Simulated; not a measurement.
# Lu3SiTeGaZr3, PBE: a self-consistent calculation at fixed positions

Program: an electronic-structure code (development build), plane waves with its own PAW datasets. The cell is a crystal's, with a point defect. It was generated, and needn't be a real material.

## Input

Lengths are in Å, energies in eV and positions fractional. Keys for the starting density, mixing and convergence are left out.

```yaml
crystal:
  lattice:
    - [3.559413, 5.991606, 0.010563]
    - [-3.436762, 5.920793, -0.03255]
    - [0.026311, -0.007747, 4.349176]
  atoms:
    - { symbol: Lu, position: [0.564943, 0.428791, 0.485524] }
    - { symbol: Lu, position: [0.415268, 0.002322, 0.527198] }
    - { symbol: Lu, position: [0.032662, 0.573166, 0.514323] }
    - { symbol: Si, position: [0.001582, 0.007114, 0.43828] }
    - { symbol: Te, position: [0.301354, 0.31946, 0.992191] }
    - { symbol: Ga, position: [0.725332, 0.647198, 0.045428] }
    - { symbol: Zr, position: [0.201893, 0.798207, 0.035652] }
    - { symbol: Zr, position: [0.764071, 0.999397, 0.951958] }
    - { symbol: Zr, position: [0.999073, 0.250123, 0.998247] }
kpoints:
  mp_grid: { grid: [3, 3, 4], shift: [0.0, 0.0, 0.0] }
magnetization:
  spin_polarized: false
scf:
  occupations: { method: fermi_dirac }
  lower_state_search: "off"
hamiltonian:
  pseudopotentials: { kind: paw }
  xc: pbe
basis:
  ecutwfc: 420
```

## Result

- Free energy: -68147.3522 eV per cell, -7571.9280 eV per atom (its zero depends on the PAW datasets)
- Energy extrapolated to zero smearing: -68147.2300 eV per cell
- Valence electrons: 144
- k-points at the start of the run: 19
- Spin: not polarised

Electrons near each atom are the smooth valence density's integral over a sphere (radii in Å: Lu 1.40, Si 1.40, Te 1.40, Ga 1.40, Zr 1.40). The spheres may overlap, only waves up to 11 Å⁻¹ are summed, and the values aren't ionic charges.

| Atom | Electrons |
|---|---|
| Lu 1 | 22.91 |
| Lu 2 | 23.04 |
| Lu 3 | 23.14 |
| Si 4 | 3.90 |
| Te 5 | 14.67 |
| Ga 6 | 12.41 |
| Zr 7 | 10.54 |
| Zr 8 | 10.38 |
| Zr 9 | 10.72 |

Long-wave Fourier components of the smooth valence density, as its integral over the cell times exp(-iG·r), in electrons:

| h k l | d, Å | Re | Im |
|---|---|---|---|
| 1 0 0 | 6.086 | -7.19 | -8.01 |
| 0 1 0 | 5.978 | -14.8 | -3.65 |
| 1 1 0 | 5.955 | -19.0 | 4.34 |
| 0 0 1 | 4.349 | -16.0 | 0.78 |
| 1 0 1 | 3.553 | 20.6 | 5.18 |
| 0 1 -1 | 3.538 | 9.32 | -8.12 |
| 1 0 -1 | 3.524 | 15.9 | 5.47 |
| 1 1 -1 | 3.518 | 7.62 | 3.33 |
| 1 1 1 | 3.506 | -0.09 | -9.32 |
| 1 -1 0 | 3.497 | -6.09 | -22.0 |
| 0 1 1 | 3.496 | 14.9 | 3.23 |
| 2 1 0 | 3.483 | -5.84 | 23.8 |
| 1 2 0 | 3.423 | -7.85 | -18.3 |
| 2 0 0 | 3.043 | 16.1 | -3.96 |

This state isn't known to be the ground state.
